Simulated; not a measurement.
# Sr2I4, a composed functional: a self-consistent calculation at fixed positions

Program: an electronic-structure code (development build), plane waves with its own PAW datasets. The cell is a known structure type with other elements put in, then strained and with its atoms displaced. It was generated, and needn't be a real material.

## Input

Lengths are in Å, energies in eV and positions fractional. Keys for the starting density, mixing and convergence are left out.

```yaml
crystal:
  lattice:
    - [4.762374, -0.062165, -0.045161]
    - [-0.062165, 4.77527, 0.037559]
    - [-0.087304, 0.072608, 9.382535]
  atoms:
    - { symbol: Sr, position: [0.992405, 0.525928, 0.199356] }
    - { symbol: Sr, position: [0.502739, 0.99531, 0.830042] }
    - { symbol: I, position: [0.989697, 0.047263, 0.009453] }
    - { symbol: I, position: [0.450198, 0.440887, 0.968008] }
    - { symbol: I, position: [0.013404, 0.497482, 0.724319] }
    - { symbol: I, position: [0.473957, 0.022017, 0.304522] }
kpoints:
  mp_grid: { grid: [3, 3, 1], shift: [0, 0, 0] }
magnetization:
  spin_polarized: false
scf:
  occupations: { method: fermi_dirac }
hamiltonian:
  pseudopotentials: { kind: paw }
  xc: { exchange: pbe, correlation: pbe, exx: { coeff: 0.075 } }
basis:
  ecutwfc: 420
```

## Result

The hybrid ran on the mesh above. Its free energy and density were then corrected to a 4×4×2 mesh, by adding the change that a PBE run showed between the two meshes.

- Free energy: -37150.0639 eV per cell, -6191.6773 eV per atom (its zero depends on the PAW datasets)
- Valence electrons: 88
- k-points at the start of the run: 5
- Spin: not polarised

Electrons near each atom are the smooth valence density's integral over a sphere (radii in Å: Sr 1.40, I 1.40). The spheres may overlap, only waves up to 11 Å⁻¹ are summed, and the values aren't ionic charges.

| Atom | Electrons |
|---|---|
| Sr 1 | 8.07 |
| Sr 2 | 8.35 |
| I 3 | 15.43 |
| I 4 | 15.50 |
| I 5 | 15.19 |
| I 6 | 15.14 |

Long-wave Fourier components of the smooth valence density, as its integral over the cell times exp(-iG·r), in electrons:

| h k l | d, Å | Re | Im |
|---|---|---|---|
| 0 0 1 | 9.380 | 30.8 | 2.37 |
| 0 1 0 | 4.774 | 0.33 | -9.62 |
| 1 0 0 | 4.761 | 0.69 | -6.18 |
| 0 0 2 | 4.690 | -6.41 | 9.60 |
| 0 1 1 | 4.281 | -0.52 | -23.8 |
| 1 0 -1 | 4.277 | 1.80 | -11.9 |
| 0 1 -1 | 4.229 | -0.58 | 9.15 |
| 1 0 1 | 4.214 | 2.00 | 7.86 |
| 1 -1 0 | 3.415 | -10.6 | 0.23 |
| 1 0 -2 | 3.372 | -4.50 | 23.4 |
| 0 1 2 | 3.371 | 6.88 | 6.54 |
| 1 1 0 | 3.328 | -12.9 | 5.45 |
| 0 1 -2 | 3.320 | 1.86 | -19.0 |
| 1 0 2 | 3.311 | 0.20 | -23.7 |

This state isn't known to be the ground state.
